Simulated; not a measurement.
# As2Rb2Mn2, a composed functional: a self-consistent calculation at fixed positions

Program: an electronic-structure code (development build), plane waves with its own PAW datasets. The cell is a known structure type with other elements put in, at an estimated volume. It was generated, and needn't be a real material.

## Input

Lengths are in Å, energies in eV and positions fractional. Keys for the starting density, mixing and convergence are left out.

```yaml
crystal:
  lattice:
    - [4.665128, 0.0, 0.0]
    - [0.0, 4.665128, 0.0]
    - [0.0, 0.0, 8.343196]
  atoms:
    - { symbol: As, position: [0.0, 0.5, 0.178] }
    - { symbol: As, position: [0.5, 0.0, 0.822] }
    - { symbol: Rb, position: [0.0, 0.5, 0.646] }
    - { symbol: Rb, position: [0.5, 0.0, 0.354] }
    - { symbol: Mn, position: [0.0, 0.0, 0.0] }
    - { symbol: Mn, position: [0.5, 0.5, 0.0] }
kpoints:
  mp_grid: { grid: [4, 4, 2], shift: [0.0, 0.0, 0.0] }
magnetization:
  spin_polarized: false
scf:
  occupations: { method: gaussian, width: 0.0294 }
  lower_state_search: "off"
hamiltonian:
  pseudopotentials: { kind: paw }
  xc: { exchange: { pbe: 0.71, rpbe: 0.29 }, correlation: vwn5 }
basis:
  ecutwfc: 420
```

## Result

- Free energy: -24266.7333 eV per cell, -4044.4556 eV per atom (its zero depends on the PAW datasets)
- Energy extrapolated to zero smearing: -24266.7310 eV per cell
- Valence electrons: 78
- k-points at the start of the run: 12
- Spin: not polarised

Electrons near each atom are the smooth valence density's integral over a sphere (radii in Å: As 1.40, Rb 1.40, Mn 1.40). The spheres may overlap, only waves up to 11 Å⁻¹ are summed, and the values aren't ionic charges.

| Atom | Electrons |
|---|---|
| As 1 | 13.96 |
| As 2 | 13.96 |
| Rb 3 | 7.48 |
| Rb 4 | 7.48 |
| Mn 5 | 14.01 |
| Mn 6 | 14.01 |

Long-wave Fourier components of the smooth valence density, as the integral over the cell of the density times exp(-iG·r), in electrons:

| h k l | d, Å | Re | Im |
|---|---|---|---|
| 0 0 1 | 8.343 | 31.4 | 0.00 |
| 0 0 2 | 4.172 | 6.22 | 0.00 |
| 0 1 1 | 4.072 | 0.00 | 12.6 |
| 0 1 -1 | 4.072 | 0.00 | -12.6 |
| 1 0 1 | 4.072 | 0.00 | -12.6 |
| 1 0 -1 | 4.072 | 0.00 | 12.6 |
| 1 1 0 | 3.299 | -8.87 | 0.00 |
| 1 -1 0 | 3.299 | -8.87 | 0.00 |
| 0 1 2 | 3.110 | 0.00 | 24.6 |
| 0 1 -2 | 3.110 | 0.00 | -24.6 |
| 1 0 2 | 3.110 | 0.00 | -24.6 |
| 1 0 -2 | 3.110 | 0.00 | 24.6 |
| 1 1 1 | 3.068 | 17.5 | 0.00 |
| 1 1 -1 | 3.068 | 17.5 | 0.00 |

This state isn't known to be the ground state. Spin polarisation was switched off, and a magnetic state may lie much lower.
